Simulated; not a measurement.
# S6P2Hg2, BLYP: a self-consistent calculation at fixed positions

Program: an electronic-structure code (development build), plane waves with its own PAW datasets. The cell matches entry 1537461 of the Crystallography Open Database, at 1.047 times its volume per atom.

## Input

Lengths are in Å, energies in eV and positions fractional. Keys for the starting density, mixing and convergence are left out.

```yaml
crystal:
  lattice:
    - [6.347671, 0.0, 0.0]
    - [-3.096886, 5.552588, 0.0]
    - [-1.956589, -1.987394, 6.675918]
  atoms:
    - { symbol: S, position: [0.0761, 0.3345, 0.1901] }
    - { symbol: S, position: [0.9239, 0.6655, 0.8099] }
    - { symbol: S, position: [0.2883, 0.2543, 0.7368] }
    - { symbol: S, position: [0.7117, 0.7457, 0.2632] }
    - { symbol: S, position: [0.5024, 0.1401, 0.2804] }
    - { symbol: S, position: [0.4976, 0.8599, 0.7196] }
    - { symbol: P, position: [0.4546, 0.4375, 0.3312] }
    - { symbol: P, position: [0.5454, 0.5625, 0.6688] }
    - { symbol: Hg, position: [0.8822, 0.2511, 0.661] }
    - { symbol: Hg, position: [0.1178, 0.7489, 0.339] }
kpoints:
  mp_grid: { grid: [4, 4, 3], shift: [0.0, 0.5, 0.0] }
magnetization:
  spin_polarized: false
scf:
  occupations: { method: fermi_dirac }
  lower_state_search: "off"
hamiltonian:
  pseudopotentials: { kind: paw }
  xc: blyp
basis:
  ecutwfc: 420
```

## Result

- Free energy: -34642.1904 eV per cell, -3464.2190 eV per atom (its zero depends on the PAW datasets)
- Energy extrapolated to zero smearing: -34642.1904 eV per cell
- Valence electrons: 86
- k-points at the start of the run: 24
- Spin: not polarised

Electrons near each atom are the smooth valence density's integral over a sphere (radii in Å: S 1.32, P 1.39, Hg 1.40). The spheres may overlap, only waves up to 11 Å⁻¹ are summed, and the values aren't ionic charges.

| Atom | Electrons |
|---|---|
| S 1 | 5.38 |
| S 2 | 5.38 |
| S 3 | 5.40 |
| S 4 | 5.40 |
| S 5 | 5.37 |
| S 6 | 5.37 |
| P 7 | 5.30 |
| P 8 | 5.30 |
| Hg 9 | 18.52 |
| Hg 10 | 18.52 |

Long-wave Fourier components of the smooth valence density, as the integral over the cell of the density times exp(-iG·r), in electrons:

| h k l | d, Å | Re | Im |
|---|---|---|---|
| 0 0 1 | 6.676 | -21.8 | 0.00 |
| 1 -1 0 | 5.449 | -13.5 | 0.00 |
| 0 1 0 | 5.322 | -5.70 | 0.00 |
| 1 0 0 | 5.146 | 15.0 | 0.00 |
| 1 0 -1 | 5.094 | 10.5 | 0.00 |
| 0 1 -1 | 4.898 | -20.4 | 0.00 |
| 1 -1 -1 | 4.450 | 25.7 | 0.00 |
| 1 -1 1 | 4.025 | -7.81 | 0.00 |
| 0 1 1 | 3.681 | 18.9 | 0.00 |
| 1 0 1 | 3.495 | -18.9 | 0.00 |
| 1 0 -2 | 3.447 | -18.2 | 0.00 |
| 0 0 2 | 3.338 | -29.8 | 0.00 |
| 0 1 -2 | 3.280 | 26.3 | 0.00 |
| 1 1 -1 | 3.208 | -30.1 | 0.00 |

This state isn't known to be the ground state.
